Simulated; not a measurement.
# Ni2C2O6, r2SCAN: a self-consistent calculation at fixed positions

Program: an electronic-structure code (development build), plane waves with its own PAW datasets. The cell is a known structure type with other elements put in, at an estimated volume. It was generated, and needn't be a real material.

## Input

Lengths are in Å, energies in eV and positions fractional. Keys for the starting density, mixing and convergence are left out.

```yaml
crystal:
  lattice:
    - [4.5636603, 0.0, 0.0]
    - [-2.28183015, 3.95224722, 0.0]
    - [-2.28183015, 1.31741269, 4.53437436]
  atoms:
    - { symbol: Ni, position: [0.0, 0.0, 0.0] }
    - { symbol: Ni, position: [0.5, 0.5, 0.5] }
    - { symbol: C, position: [0.25, 0.75, 0.75] }
    - { symbol: C, position: [0.75, 0.25, 0.25] }
    - { symbol: O, position: [0.5279, 0.75, 0.75] }
    - { symbol: O, position: [0.25, 0.0279, 0.75] }
    - { symbol: O, position: [0.9721, 0.4721, 0.75] }
    - { symbol: O, position: [0.4721, 0.25, 0.25] }
    - { symbol: O, position: [0.75, 0.9721, 0.25] }
    - { symbol: O, position: [0.0279, 0.5279, 0.25] }
kpoints:
  mp_grid: { grid: [5, 5, 4], shift: [0.5, 0.5, 0.5] }
magnetization:
  spin_polarized: false
scf:
  occupations: { method: fermi_dirac }
  lower_state_search: "off"
hamiltonian:
  pseudopotentials: { kind: paw }
  xc: r2scan
basis:
  ecutwfc: 500
```

## Result

- Free energy: -15600.5087 eV per cell, -1560.0509 eV per atom (its zero depends on the PAW datasets)
- Energy extrapolated to zero smearing: -15600.3662 eV per cell
- Valence electrons: 80
- k-points at the start of the run: 30
- Spin: not polarised

Electrons near each atom are the smooth valence density's integral over a sphere (radii in Å: Ni 1.38, C 1.06, O 0.95). The spheres may overlap, only waves up to 11 Å⁻¹ are summed, and the values aren't ionic charges.

| Atom | Electrons |
|---|---|
| Ni 1 | 17.90 |
| Ni 2 | 17.90 |
| C 3 | 6.20 |
| C 4 | 6.20 |
| O 5 | 6.05 |
| O 6 | 6.05 |
| O 7 | 6.05 |
| O 8 | 6.05 |
| O 9 | 6.05 |
| O 10 | 6.05 |

Long-wave Fourier components of the smooth valence density, as its integral over the cell times exp(-iG·r), in electrons:

| h k l | d, Å | Re | Im |
|---|---|---|---|
| 1 0 -1 | 3.417 | 17.8 | 0.00 |
| 1 -1 0 | 3.417 | 17.8 | 0.00 |
| 0 1 1 | 3.417 | 17.8 | 0.00 |
| 1 0 1 | 2.578 | 33.5 | 0.00 |
| 1 -1 -2 | 2.578 | 33.5 | 0.00 |
| 0 1 -1 | 2.578 | 33.5 | 0.00 |
| 2 -1 -1 | 2.282 | 16.8 | 0.00 |
| 1 1 0 | 2.282 | 16.8 | 0.00 |
| 1 -2 -1 | 2.282 | 16.8 | 0.00 |
| 0 0 2 | 2.267 | -0.89 | 0.00 |
| 2 -1 0 | 2.038 | -14.5 | 0.00 |
| 2 -1 -2 | 2.038 | 14.5 | 0.00 |
| 1 1 1 | 2.038 | 14.5 | 0.00 |
| 1 1 -1 | 2.038 | -14.5 | 0.00 |

This state isn't known to be the ground state.
